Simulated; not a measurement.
# Ni2F4, a composed functional: a self-consistent calculation at fixed positions

Program: an electronic-structure code (development build), plane waves with its own PAW datasets. The cell is strained, with displaced atoms. It was generated, and needn't be a real material.

## Input

Lengths are in Å, energies in eV and positions fractional. Keys for the starting density, mixing and convergence are left out.

```yaml
crystal:
  lattice:
    - [4.776589, -7.0e-05, 0.035909]
    - [-7.0e-05, 4.768007, 0.014243]
    - [0.023815, 0.009446, 3.15137]
  atoms:
    - { symbol: Ni, position: [0.980133, 0.967759, 0.993373], spin: 2.0 }
    - { symbol: Ni, position: [0.510972, 0.48167, 0.498699], spin: -2.0 }
    - { symbol: F, position: [0.309307, 0.308172, 0.049488] }
    - { symbol: F, position: [0.217753, 0.788599, 0.495086] }
    - { symbol: F, position: [0.732076, 0.728093, 0.995958] }
    - { symbol: F, position: [0.801536, 0.20224, 0.480801] }
kpoints:
  mp_grid: { grid: [2, 2, 3], shift: [0, 0, 0] }
magnetization:
  spin_polarized: true
scf:
  occupations: { method: methfessel_paxton, width: 0.0215 }
hamiltonian:
  pseudopotentials: { kind: paw }
  xc: { exchange: pbe, correlation: pbe, exx: { coeff: 0.175 } }
basis:
  ecutwfc: 420
```

## Result

The hybrid ran on the mesh above. Its free energy and density were then corrected to a 4×4×6 mesh, by adding the change that a PBE run showed between the two meshes.

- Free energy: -14910.6191 eV per cell, -2485.1032 eV per atom (its zero depends on the PAW datasets)
- Valence electrons: 64
- k-points at the start of the run: 8
- Spin: collinear
- Total spin moment of the cell: about 0.0 μB

Electrons near each atom are the smooth valence density's integral over a sphere (radii in Å: Ni 1.38, F 0.96). The spheres may overlap, only waves up to 11 Å⁻¹ are summed, and the values aren't ionic charges. The spin moments are the program's own, from other spheres that don't overlap.

| Atom | Electrons | Spin moment, μB |
|---|---|---|
| Ni 1 | 18.00 | 1.58 |
| Ni 2 | 17.39 | -1.70 |
| F 3 | 6.74 | -0.07 |
| F 4 | 6.74 | 0.04 |
| F 5 | 6.88 | 0.01 |
| F 6 | 6.76 | 0.03 |

Long-wave Fourier components of the smooth valence density, as its integral over the cell times exp(-iG·r), in electrons:

| h k l | d, Å | Re | Im |
|---|---|---|---|
| 1 0 0 | 4.776 | 0.20 | 3.17 |
| 0 1 0 | 4.768 | 0.06 | 1.80 |
| 1 -1 0 | 3.374 | 29.4 | -2.95 |
| 1 1 0 | 3.374 | 28.9 | 7.31 |
| 0 0 1 | 3.151 | -0.24 | -2.00 |
| 1 0 1 | 2.649 | 18.9 | 2.41 |
| 0 1 1 | 2.636 | 17.5 | 5.34 |
| 0 1 -1 | 2.622 | 21.8 | 3.45 |
| 1 0 -1 | 2.612 | 21.2 | 0.49 |
| 2 0 0 | 2.388 | 7.16 | 4.47 |
| 0 2 0 | 2.384 | 6.39 | 8.85 |
| 1 1 1 | 2.320 | -16.7 | 5.96 |
| 1 -1 1 | 2.311 | 17.3 | 0.07 |
| 1 -1 -1 | 2.296 | 16.6 | 0.72 |

This state isn't known to be the ground state.
